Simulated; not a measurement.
# Se2K2Cr2, B3LYP: a self-consistent calculation at fixed positions

Program: an electronic-structure code (development build), plane waves with its own PAW datasets. The cell is a known structure type with other elements put in, at an estimated volume. It was generated, and needn't be a real material.

## Input

Lengths are in Å, energies in eV and positions fractional. Keys for the starting density, mixing and convergence are left out.

```yaml
crystal:
  lattice:
    - [4.206952, 0.0, 0.0]
    - [-2.103476, 3.643331, 0.0]
    - [0.0, 0.0, 9.601512]
  atoms:
    - { symbol: Se, position: [0.3333, 0.6667, 0.25] }
    - { symbol: Se, position: [0.6666, 0.3333, 0.75] }
    - { symbol: K, position: [0.0, 0.0, 0.0] }
    - { symbol: K, position: [0.0, 0.0, 0.5] }
    - { symbol: Cr, position: [0.3333, 0.6667, 0.75], spin: 3.0 }
    - { symbol: Cr, position: [0.6666, 0.3333, 0.25], spin: -3.0 }
kpoints:
  mp_grid: { grid: [3, 3, 1], shift: [0, 0, 0] }
magnetization:
  spin_polarized: true
scf:
  occupations: { method: fermi_dirac }
hamiltonian:
  pseudopotentials: { kind: paw }
  xc: b3lyp
basis:
  ecutwfc: 420
```

## Result

The hybrid ran on the mesh above. Its free energy and density were then corrected to a 5×5×2 mesh, by adding the change that a BLYP run showed between the two meshes.

- Free energy: -20815.4855 eV per cell, -3469.2476 eV per atom (its zero depends on the PAW datasets)
- Valence electrons: 78
- k-points at the start of the run: 5
- Spin: collinear
- Total spin moment of the cell: about 0.0 μB

Electrons near each atom are the smooth valence density's integral over a sphere (radii in Å: Se 1.40, K 1.40, Cr 1.40). The spheres may overlap, only waves up to 11 Å⁻¹ are summed, and the values aren't ionic charges. The spin moments are the program's own, from other spheres that don't overlap.

| Atom | Electrons | Spin moment, μB |
|---|---|---|
| Se 1 | 15.34 | 0.01 |
| Se 2 | 15.34 | -0.01 |
| K 3 | 7.85 | 0.00 |
| K 4 | 7.85 | 0.00 |
| Cr 5 | 13.32 | 3.78 |
| Cr 6 | 13.32 | -3.78 |

Long-wave Fourier components of the smooth valence density, as its integral over the cell times exp(-iG·r), in electrons:

| h k l | d, Å | Re | Im |
|---|---|---|---|
| 0 0 2 | 4.801 | -37.3 | 0.00 |
| 0 1 0 | 3.643 | -11.0 | 0.00 |
| 1 0 0 | 3.643 | -11.1 | -0.01 |
| 1 -1 0 | 3.643 | -11.1 | -0.01 |
| 0 1 1 | 3.406 | 2.88 | 0.00 |
| 0 1 -1 | 3.406 | -2.88 | 0.00 |
| 1 0 1 | 3.406 | -2.87 | 0.00 |
| 1 0 -1 | 3.406 | 2.87 | 0.00 |
| 1 -1 1 | 3.406 | 2.87 | 0.00 |
| 1 -1 -1 | 3.406 | -2.87 | 0.00 |
| 0 1 2 | 2.902 | 29.8 | 0.00 |
| 0 1 -2 | 2.902 | 29.8 | 0.00 |
| 1 0 2 | 2.902 | 29.8 | 0.01 |
| 1 0 -2 | 2.902 | 29.8 | 0.01 |

This state isn't known to be the ground state.
